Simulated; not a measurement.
# CRh2B2Ce, PBE: a self-consistent calculation at fixed positions

Program: an electronic-structure code (development build), plane waves with its own PAW datasets. The cell is strained, with displaced atoms. It was generated, and needn't be a real material.

## Input

Lengths are in Å, energies in eV and positions fractional. Keys for the starting density, mixing and convergence are left out.

```yaml
crystal:
  lattice:
    - [-0.022656, 3.824844, 0.005342]
    - [3.833613, -0.022656, 0.010309]
    - [1.891829, 1.894021, -5.066833]
  atoms:
    - { symbol: C, position: [0.072882, 0.006887, 0.962512] }
    - { symbol: Rh, position: [0.785402, 0.27629, 0.508505] }
    - { symbol: Rh, position: [0.231608, 0.772725, 0.488056] }
    - { symbol: B, position: [0.126768, 0.150266, 0.710922] }
    - { symbol: B, position: [0.850419, 0.779527, 0.281966] }
    - { symbol: Ce, position: [0.493145, 0.49779, 0.014254] }
kpoints:
  mp_grid: { grid: [5, 5, 4], shift: [0.0, 0.5, 0.0] }
magnetization:
  spin_polarized: false
scf:
  occupations: { method: fermi_dirac }
  lower_state_search: "off"
hamiltonian:
  pseudopotentials: { kind: paw }
  xc: pbe
basis:
  ecutwfc: 420
```

## Result

- Free energy: -19945.8468 eV per cell, -3324.3078 eV per atom (its zero depends on the PAW datasets)
- Energy extrapolated to zero smearing: -19945.7646 eV per cell
- Valence electrons: 56
- k-points at the start of the run: 51
- Spin: not polarised

Electrons near each atom are the smooth valence density's integral over a sphere (radii in Å: C 1.06, Rh 1.40, B 1.15, Ce 1.40). The spheres may overlap, only waves up to 11 Å⁻¹ are summed, and the values aren't ionic charges.

| Atom | Electrons |
|---|---|
| C 1 | 4.29 |
| Rh 2 | 16.88 |
| Rh 3 | 16.68 |
| B 4 | 3.96 |
| B 5 | 3.36 |
| Ce 6 | 9.38 |

Long-wave Fourier components of the smooth valence density, as its integral over the cell times exp(-iG·r), in electrons:

| h k l | d, Å | Re | Im |
|---|---|---|---|
| 0 0 1 | 5.075 | -18.1 | -0.30 |
| 0 1 0 | 3.592 | -2.08 | 0.12 |
| 1 0 0 | 3.582 | 2.99 | -1.63 |
| 0 1 1 | 3.580 | 1.46 | 1.43 |
| 1 0 1 | 3.576 | -6.74 | 0.12 |
| 1 -1 0 | 2.724 | -11.2 | -3.07 |
| 1 1 1 | 2.692 | -10.5 | 3.76 |
| 0 1 -1 | 2.543 | -4.20 | -1.20 |
| 1 0 -1 | 2.538 | -5.41 | -1.79 |
| 0 0 2 | 2.537 | 21.1 | 0.75 |
| 1 0 2 | 2.530 | 2.30 | 0.16 |
| 0 1 2 | 2.530 | -5.34 | 1.39 |
| 1 -1 1 | 2.402 | 20.3 | 1.60 |
| 1 -1 -1 | 2.398 | 21.3 | 0.63 |

This state isn't known to be the ground state.
